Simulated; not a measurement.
# Br2K2F8, PBE: a self-consistent calculation at fixed positions

Program: an electronic-structure code (development build), plane waves with its own PAW datasets. The cell is strained, with displaced atoms. It was generated, and needn't be a real material.

## Input

Lengths are in Å, energies in eV and positions fractional. Keys for the starting density, mixing and convergence are left out.

```yaml
crystal:
  lattice:
    - [0.040561, 6.209443, -0.006857]
    - [6.078434, 0.040561, -0.008498]
    - [3.067195, 3.131214, -5.671234]
  atoms:
    - { symbol: Br, position: [0.503605, 0.038763, 0.974488] }
    - { symbol: Br, position: [0.013954, 0.528636, 0.000759] }
    - { symbol: K, position: [0.758001, 0.772857, 0.52146] }
    - { symbol: K, position: [0.243108, 0.223635, 0.483448] }
    - { symbol: F, position: [0.504447, 0.042411, 0.265376] }
    - { symbol: F, position: [0.032576, 0.193186, 0.250293] }
    - { symbol: F, position: [0.205605, 0.710625, 0.241106] }
    - { symbol: F, position: [0.718897, 0.523142, 0.249436] }
    - { symbol: F, position: [0.991084, 0.780154, 0.741431] }
    - { symbol: F, position: [0.477805, 0.960089, 0.725465] }
    - { symbol: F, position: [0.311752, 0.457794, 0.757832] }
    - { symbol: F, position: [0.787736, 0.311321, 0.751417] }
kpoints:
  mp_grid: { grid: [4, 4, 3], shift: [0.0, 0.0, 0.5] }
magnetization:
  spin_polarized: false
scf:
  occupations: { method: fermi_dirac }
  lower_state_search: "off"
hamiltonian:
  pseudopotentials: { kind: paw }
  xc: pbe
basis:
  ecutwfc: 420
```

## Result

- Free energy: -15105.1026 eV per cell, -1258.7586 eV per atom (its zero depends on the PAW datasets)
- Energy extrapolated to zero smearing: -15105.1024 eV per cell
- Valence electrons: 88
- k-points at the start of the run: 26
- Spin: not polarised

Electrons near each atom are the smooth valence density's integral over a sphere (radii in Å: Br 1.40, K 1.40, F 0.96). The spheres may overlap, only waves up to 11 Å⁻¹ are summed, and the values aren't ionic charges.

| Atom | Electrons |
|---|---|
| Br 1 | 5.88 |
| Br 2 | 6.21 |
| K 3 | 7.89 |
| K 4 | 7.88 |
| F 5 | 6.59 |
| F 6 | 6.63 |
| F 7 | 6.58 |
| F 8 | 6.63 |
| F 9 | 6.67 |
| F 10 | 6.60 |
| F 11 | 6.60 |
| F 12 | 6.62 |

Long-wave Fourier components of the smooth valence density, as its integral over the cell times exp(-iG·r), in electrons:

| h k l | d, Å | Re | Im |
|---|---|---|---|
| 0 0 1 | 5.663 | -5.69 | 0.85 |
| 1 0 1 | 5.450 | -1.86 | -2.89 |
| 1 0 0 | 5.440 | 0.16 | -1.73 |
| 0 1 1 | 5.362 | -6.71 | -1.56 |
| 0 1 0 | 5.350 | 1.45 | -0.57 |
| 1 1 1 | 4.372 | -7.84 | 1.87 |
| 1 -1 0 | 4.315 | -9.13 | -4.89 |
| 1 1 2 | 3.467 | -19.0 | 1.94 |
| 1 1 0 | 3.455 | -15.8 | 0.55 |
| 1 -1 -1 | 3.433 | -15.3 | 0.10 |
| 1 -1 1 | 3.432 | -17.1 | -0.60 |
| 1 0 2 | 3.229 | 2.89 | -0.47 |
| 1 0 -1 | 3.223 | 2.59 | 1.04 |
| 0 1 2 | 3.211 | 7.26 | -0.08 |

This state isn't known to be the ground state.
